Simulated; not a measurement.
# SrTl, a composed functional: a self-consistent calculation at fixed positions

Program: an electronic-structure code (development build), plane waves with its own PAW datasets. The cell is a known structure type with other elements put in, then strained and with its atoms displaced. It was generated, and needn't be a real material.

## Input

Lengths are in Å, energies in eV and positions fractional. Keys for the starting density, mixing and convergence are left out.

```yaml
crystal:
  lattice:
    - [3.988732, -0.026997, -0.015234]
    - [-0.026997, 4.015897, 0.021007]
    - [-0.015234, 0.021007, 3.959693]
  atoms:
    - { symbol: Sr, position: [0.106091, 0.965093, 0.047078] }
    - { symbol: Tl, position: [0.482843, 0.497944, 0.533271] }
kpoints:
  mp_grid: { grid: [3, 3, 3], shift: [0, 0, 0] }
magnetization:
  spin_polarized: false
scf:
  occupations: { method: cold, width: 0.1461 }
hamiltonian:
  pseudopotentials: { kind: paw }
  xc: { exchange: pbe, correlation: pbe, exx: { coeff: 0.171 } }
basis:
  ecutwfc: 420
```

## Result

The hybrid ran on the mesh above. Its free energy and density were then corrected to a 5×5×5 mesh, by adding the change that a PBE run showed between the two meshes.

- Free energy: -14990.8008 eV per cell, -7495.4004 eV per atom (its zero depends on the PAW datasets)
- Valence electrons: 23
- k-points at the start of the run: 14
- Spin: not polarised

Electrons near each atom are the smooth valence density's integral over a sphere (radii in Å: Sr 1.40, Tl 1.40). The spheres may overlap, only waves up to 11 Å⁻¹ are summed, and the values aren't ionic charges.

| Atom | Electrons |
|---|---|
| Sr 1 | 8.07 |
| Tl 2 | 11.36 |

Long-wave Fourier components of the smooth valence density, as its integral over the cell times exp(-iG·r), in electrons:

| h k l | d, Å | Re | Im |
|---|---|---|---|
| 0 1 0 | 4.016 | -3.01 | 1.22 |
| 1 0 0 | 3.988 | -4.09 | -4.73 |
| 0 0 1 | 3.959 | -2.92 | 0.07 |
| 1 -1 0 | 2.849 | 9.16 | -2.69 |
| 0 1 1 | 2.834 | 10.6 | -1.58 |
| 1 0 -1 | 2.821 | 10.0 | 0.47 |
| 1 1 0 | 2.811 | 10.1 | -1.05 |
| 0 1 -1 | 2.805 | 9.90 | 3.47 |
| 1 0 1 | 2.799 | 8.74 | -4.07 |
| 1 -1 -1 | 2.327 | -1.89 | -3.29 |
| 1 -1 1 | 2.299 | -3.55 | -2.44 |
| 1 1 1 | 2.294 | -2.40 | -1.75 |
| 1 1 -1 | 2.290 | -1.35 | -2.03 |
| 0 2 0 | 2.008 | 5.95 | 1.08 |

This state isn't known to be the ground state.
